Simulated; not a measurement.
# F6FeNb, r2SCAN: a self-consistent calculation at fixed positions

Program: an electronic-structure code (development build), plane waves with its own PAW datasets. The cell matches entry 1000244 of the Crystallography Open Database, at 0.976 times its volume per atom.

## Input

Lengths are in Å, energies in eV and positions fractional. Keys for the starting density, mixing and convergence are left out.

```yaml
crystal:
  lattice:
    - [2.67510941, 1.54447374, 4.67678474]
    - [-2.67510941, 1.54447374, 4.67678474]
    - [0.0, -3.08894747, 4.67678474]
  atoms:
    - { symbol: F, position: [0.3557, 0.1713, 0.7379] }
    - { symbol: F, position: [0.7379, 0.3557, 0.1713] }
    - { symbol: F, position: [0.1713, 0.7379, 0.3557] }
    - { symbol: F, position: [0.6443, 0.8287, 0.2621] }
    - { symbol: F, position: [0.2621, 0.6443, 0.8287] }
    - { symbol: F, position: [0.8287, 0.2621, 0.6443] }
    - { symbol: Fe, position: [0.0, 0.0, 0.0] }
    - { symbol: Nb, position: [0.5, 0.5, 0.5] }
kpoints:
  mp_grid: { grid: [4, 4, 4], shift: [0.0, 0.0, 0.0] }
magnetization:
  spin_polarized: true
scf:
  occupations: { method: cold, width: 0.0294 }
hamiltonian:
  pseudopotentials: { kind: paw }
  xc: r2scan
basis:
  ecutwfc: 500
```

## Result

- Free energy: -13913.4307 eV per cell, -1739.1788 eV per atom (its zero depends on the PAW datasets)
- Energy extrapolated to zero smearing: -13913.4308 eV per cell
- Valence electrons: 71
- k-points at the start of the run: 36 (the crystal's symmetry wasn't imposed)
- Spin: collinear
- Total spin moment of the cell: about 3.0 μB

Electrons near each atom are the smooth valence density's integral over a sphere (radii in Å: F 0.96, Fe 1.40, Nb 1.40). The spheres may overlap, only waves up to 11 Å⁻¹ are summed, and the values aren't ionic charges. The spin moments are the program's own, from other spheres that don't overlap.

| Atom | Electrons | Spin moment, μB |
|---|---|---|
| F 1 | 6.81 | 0.02 |
| F 2 | 6.81 | 0.02 |
| F 3 | 6.81 | 0.01 |
| F 4 | 6.81 | 0.02 |
| F 5 | 6.81 | 0.02 |
| F 6 | 6.81 | 0.01 |
| Fe 7 | 15.19 | 3.37 |
| Nb 8 | 12.52 | -0.37 |

Long-wave Fourier components of the smooth valence density, as its integral over the cell times exp(-iG·r), in electrons:

| h k l | d, Å | Re | Im |
|---|---|---|---|
| 1 1 1 | 4.677 | 0.56 | 0.00 |
| 0 1 0 | 4.400 | 1.45 | 0.00 |
| 1 0 0 | 4.400 | 1.51 | 0.00 |
| 0 0 1 | 4.400 | 1.49 | 0.00 |
| 0 1 1 | 3.866 | 29.2 | 0.00 |
| 1 0 1 | 3.866 | 29.2 | 0.00 |
| 1 1 0 | 3.866 | 29.2 | 0.00 |
| 1 2 1 | 2.797 | 10.3 | 0.00 |
| 2 1 1 | 2.797 | 10.3 | 0.00 |
| 1 1 2 | 2.797 | 10.2 | 0.00 |
| 1 -1 0 | 2.675 | 3.62 | 0.00 |
| 0 1 -1 | 2.675 | 3.58 | 0.00 |
| 1 0 -1 | 2.675 | 3.53 | 0.00 |
| 1 2 2 | 2.400 | 5.53 | 0.00 |

This state isn't known to be the ground state.
